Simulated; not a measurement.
# GeCdLi2, PBE: a self-consistent calculation at fixed positions

Program: an electronic-structure code (development build), plane waves with its own PAW datasets. The cell is a known structure type with other elements put in, then strained and with its atoms displaced. It was generated, and needn't be a real material.

## Input

Lengths are in Å, energies in eV and positions fractional. Keys for the starting density, mixing and convergence are left out.

```yaml
crystal:
  lattice:
    - [0.014006, 3.103489, 3.144186]
    - [3.098379, -0.014553, 3.172745]
    - [3.099197, 3.132866, -0.01537]
  atoms:
    - { symbol: Ge, position: [0.519479, 0.473377, 0.502122] }
    - { symbol: Cd, position: [0.984354, 0.973079, 0.029776] }
    - { symbol: Li, position: [0.26542, 0.257542, 0.255119] }
    - { symbol: Li, position: [0.724044, 0.752203, 0.746996] }
kpoints:
  mp_grid: { grid: [5, 5, 5], shift: [0.5, 0.0, 0.5] }
magnetization:
  spin_polarized: false
scf:
  occupations: { method: fermi_dirac }
  lower_state_search: "off"
hamiltonian:
  pseudopotentials: { kind: paw }
  xc: pbe
basis:
  ecutwfc: 420
```

## Result

- Free energy: -12959.7245 eV per cell, -3239.9311 eV per atom (its zero depends on the PAW datasets)
- Energy extrapolated to zero smearing: -12959.7053 eV per cell
- Valence electrons: 40
- k-points at the start of the run: 63
- Spin: not polarised

Electrons near each atom are the smooth valence density's integral over a sphere (radii in Å: Ge 1.40, Cd 1.40, Li 1.40). The spheres may overlap, only waves up to 11 Å⁻¹ are summed, and the values aren't ionic charges.

| Atom | Electrons |
|---|---|
| Ge 1 | 12.87 |
| Cd 2 | 18.84 |
| Li 3 | 3.00 |
| Li 4 | 3.00 |

Long-wave Fourier components of the smooth valence density, as its integral over the cell times exp(-iG·r), in electrons:

| h k l | d, Å | Re | Im |
|---|---|---|---|
| 0 0 1 | 3.628 | 3.97 | -2.66 |
| 0 1 0 | 3.627 | 4.19 | 0.76 |
| 1 1 1 | 3.605 | 5.01 | 0.86 |
| 1 0 0 | 3.584 | 3.76 | 2.75 |
| 1 1 0 | 3.166 | 19.6 | 4.13 |
| 1 0 1 | 3.125 | 19.8 | -2.67 |
| 0 1 1 | 3.092 | 19.6 | 1.41 |
| 0 1 -1 | 2.240 | 20.7 | 5.00 |
| 1 2 1 | 2.217 | 20.8 | 4.00 |
| 2 1 1 | 2.209 | 20.9 | 1.22 |
| 1 0 -1 | 2.207 | 20.8 | 2.18 |
| 1 1 2 | 2.203 | 21.1 | -0.99 |
| 1 -1 0 | 2.193 | 20.8 | -2.75 |
| 1 2 0 | 1.911 | 1.54 | 2.19 |

This state isn't known to be the ground state.
